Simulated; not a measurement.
# RbBH4, PBE: a self-consistent calculation at fixed positions

Program: an electronic-structure code (development build), plane waves with its own PAW datasets. The cell is strained, with displaced atoms. It was generated, and needn't be a real material.

## Input

Lengths are in Å, energies in eV and positions fractional. Keys for the starting density, mixing and convergence are left out.

```yaml
crystal:
  lattice:
    - [2.547093, 2.513459, 0.003735]
    - [2.57098, -2.538433, 0.10538]
    - [-0.079476, 0.077403, -3.863419]
  atoms:
    - { symbol: Rb, position: [0.994546, 0.001475, 0.004635] }
    - { symbol: B, position: [0.502915, 0.492901, 0.496511] }
    - { symbol: H, position: [0.506705, 0.252068, 0.675536] }
    - { symbol: H, position: [0.501505, 0.737068, 0.679068] }
    - { symbol: H, position: [0.258311, 0.506339, 0.329553] }
    - { symbol: H, position: [0.749429, 0.496481, 0.327546] }
kpoints:
  mp_grid: { grid: [5, 5, 5], shift: [0.5, 0.0, 0.5] }
magnetization:
  spin_polarized: false
scf:
  occupations: { method: methfessel_paxton, width: 0.108 }
  lower_state_search: "off"
hamiltonian:
  pseudopotentials: { kind: paw }
  xc: pbe
basis:
  ecutwfc: 420
```

## Result

- Free energy: -3486.8817 eV per cell, -581.1469 eV per atom (its zero depends on the PAW datasets)
- Energy extrapolated to zero smearing: -3486.8817 eV per cell
- Valence electrons: 16
- k-points at the start of the run: 63
- Spin: not polarised

Electrons near each atom are the smooth valence density's integral over a sphere (radii in Å: Rb 1.40, B 1.15, H 0.66). The spheres may overlap, only waves up to 11 Å⁻¹ are summed, and the values aren't ionic charges.

| Atom | Electrons |
|---|---|
| Rb 1 | 7.58 |
| B 2 | 4.20 |
| H 3 | 0.86 |
| H 4 | 0.90 |
| H 5 | 0.91 |
| H 6 | 0.90 |

Long-wave Fourier components of the smooth valence density, as its integral over the cell times exp(-iG·r), in electrons:

| h k l | d, Å | Re | Im |
|---|---|---|---|
| 0 0 1 | 3.858 | 1.85 | -0.17 |
| 0 1 0 | 3.608 | 1.51 | -0.11 |
| 1 0 0 | 3.578 | 1.51 | 0.25 |
| 0 1 -1 | 2.715 | 5.61 | -1.05 |
| 1 0 -1 | 2.625 | 5.28 | 1.32 |
| 1 0 1 | 2.623 | 5.23 | -1.15 |
| 0 1 1 | 2.562 | 5.08 | 1.05 |
| 1 1 0 | 2.557 | 4.65 | 0.10 |
| 1 -1 0 | 2.524 | 4.43 | 0.08 |
| 1 1 -1 | 2.174 | 1.53 | 0.11 |
| 1 -1 1 | 2.152 | 1.54 | 0.09 |
| 1 1 1 | 2.092 | 1.42 | -0.05 |
| 1 -1 -1 | 2.075 | 1.44 | 0.18 |
| 0 0 2 | 1.929 | 1.10 | -0.03 |

This state isn't known to be the ground state.
